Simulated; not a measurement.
# Nd2Cu2Ga6, PBE: a self-consistent calculation at fixed positions

Program: an electronic-structure code (development build), plane waves with its own PAW datasets. The cell is disordered. It was generated, and needn't be a real material.

## Input

Lengths are in Å, energies in eV and positions fractional. Keys for the starting density, mixing and convergence are left out.

```yaml
crystal:
  lattice:
    - [6.782331, -0.141817, -0.058843]
    - [-0.569728, 3.856119, 0.584033]
    - [0.162537, 0.358554, 7.135478]
  atoms:
    - { symbol: Nd, position: [0.658955, 0.767998, 0.885955] }
    - { symbol: Nd, position: [0.890454, 0.072976, 0.461125] }
    - { symbol: Cu, position: [0.595443, 0.434323, 0.275936] }
    - { symbol: Cu, position: [0.476898, 0.621181, 0.557206] }
    - { symbol: Ga, position: [0.302689, 0.100891, 0.480352] }
    - { symbol: Ga, position: [0.113205, 0.565799, 0.662467] }
    - { symbol: Ga, position: [0.939476, 0.299531, 0.965817] }
    - { symbol: Ga, position: [0.969492, 0.73704, 0.155823] }
    - { symbol: Ga, position: [0.24406, 0.6567, 0.961547] }
    - { symbol: Ga, position: [0.399875, 0.905686, 0.205371] }
kpoints:
  mp_grid: { grid: [3, 5, 3], shift: [0.0, 0.5, 0.5] }
magnetization:
  spin_polarized: false
scf:
  occupations: { method: fermi_dirac }
  lower_state_search: "off"
hamiltonian:
  pseudopotentials: { kind: paw }
  xc: pbe
basis:
  ecutwfc: 420
```

## Result

- Free energy: -50605.7558 eV per cell, -5060.5756 eV per atom (its zero depends on the PAW datasets)
- Energy extrapolated to zero smearing: -50605.1887 eV per cell
- Valence electrons: 144
- k-points at the start of the run: 23
- Spin: not polarised

Electrons near each atom are the smooth valence density's integral over a sphere (radii in Å: Nd 1.40, Cu 1.40, Ga 1.40). The spheres may overlap, only waves up to 11 Å⁻¹ are summed, and the values aren't ionic charges.

| Atom | Electrons |
|---|---|
| Nd 1 | 11.72 |
| Nd 2 | 11.65 |
| Cu 3 | 18.73 |
| Cu 4 | 18.75 |
| Ga 5 | 12.39 |
| Ga 6 | 12.37 |
| Ga 7 | 12.55 |
| Ga 8 | 12.43 |
| Ga 9 | 12.38 |
| Ga 10 | 12.28 |

Long-wave Fourier components of the smooth valence density, as its integral over the cell times exp(-iG·r), in electrons:

| h k l | d, Å | Re | Im |
|---|---|---|---|
| 0 0 1 | 7.003 | -7.11 | -13.8 |
| 1 0 0 | 6.682 | -11.0 | -6.43 |
| 1 0 1 | 4.952 | 28.0 | 19.8 |
| 1 0 -1 | 4.726 | 11.0 | -4.10 |
| 0 1 0 | 3.809 | -20.0 | 22.0 |
| 0 1 1 | 3.666 | -9.77 | 1.06 |
| 1 -1 0 | 3.585 | -2.76 | 7.33 |
| 0 0 2 | 3.502 | 15.8 | -5.94 |
| 1 -1 -1 | 3.424 | 10.4 | 7.04 |
| 2 0 0 | 3.341 | 21.7 | 5.75 |
| 1 0 2 | 3.163 | -3.83 | -14.9 |
| 0 1 -1 | 3.098 | 3.62 | 16.5 |
| 1 1 0 | 3.088 | 17.9 | -13.4 |
| 2 0 1 | 3.072 | 1.23 | -14.5 |

This state isn't known to be the ground state.
